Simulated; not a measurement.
# S4Na2, r2SCAN: a self-consistent calculation at fixed positions

Program: an electronic-structure code (development build), plane waves with its own PAW datasets. The cell is a known structure type with other elements put in, at an estimated volume. It was generated, and needn't be a real material.

## Input

Lengths are in Å, energies in eV and positions fractional. Keys for the starting density, mixing and convergence are left out.

```yaml
crystal:
  lattice:
    - [3.774831, 0.0, 0.0]
    - [0.0, 3.774831, 0.0]
    - [0.0, 0.0, 7.701579]
  atoms:
    - { symbol: S, position: [0.0, 0.0, 0.0] }
    - { symbol: S, position: [0.5, 0.5, 0.0] }
    - { symbol: S, position: [0.5, 0.0, 0.63] }
    - { symbol: S, position: [0.0, 0.5, 0.37] }
    - { symbol: Na, position: [0.5, 0.0, 0.27] }
    - { symbol: Na, position: [0.0, 0.5, 0.73] }
kpoints:
  mp_grid: { grid: [5, 5, 3], shift: [0.0, 0.0, 0.5] }
magnetization:
  spin_polarized: false
scf:
  occupations: { method: fermi_dirac, width: 0.0679 }
  lower_state_search: "off"
hamiltonian:
  pseudopotentials: { kind: paw }
  xc: r2scan
basis:
  ecutwfc: 500
```

## Result

- Free energy: -6600.1064 eV per cell, -1100.0177 eV per atom (its zero depends on the PAW datasets)
- Energy extrapolated to zero smearing: -6600.0619 eV per cell
- Valence electrons: 42
- k-points at the start of the run: 12
- Spin: not polarised

Electrons near each atom are the smooth valence density's integral over a sphere (radii in Å: S 1.32, Na 1.40). The spheres may overlap, only waves up to 11 Å⁻¹ are summed, and the values aren't ionic charges.

| Atom | Electrons |
|---|---|
| S 1 | 5.05 |
| S 2 | 5.05 |
| S 3 | 5.00 |
| S 4 | 5.00 |
| Na 5 | 8.45 |
| Na 6 | 8.45 |

Long-wave Fourier components of the smooth valence density, as its integral over the cell times exp(-iG·r), in electrons:

| h k l | d, Å | Re | Im |
|---|---|---|---|
| 0 0 1 | 7.702 | 1.06 | 0.00 |
| 0 0 2 | 3.851 | -7.59 | 0.00 |
| 0 1 1 | 3.390 | 0.00 | -9.31 |
| 0 1 -1 | 3.390 | 0.00 | 9.31 |
| 1 0 1 | 3.390 | 0.00 | 9.31 |
| 1 0 -1 | 3.390 | 0.00 | -9.31 |
| 0 1 2 | 2.696 | 0.00 | -0.98 |
| 0 1 -2 | 2.696 | 0.00 | 0.98 |
| 1 0 2 | 2.696 | 0.00 | 0.98 |
| 1 0 -2 | 2.696 | 0.00 | -0.98 |
| 1 1 0 | 2.669 | -12.5 | 0.00 |
| 1 -1 0 | 2.669 | -12.5 | 0.00 |
| 0 0 3 | 2.567 | 10.8 | 0.00 |
| 1 1 1 | 2.522 | 7.48 | 0.00 |

This state isn't known to be the ground state.
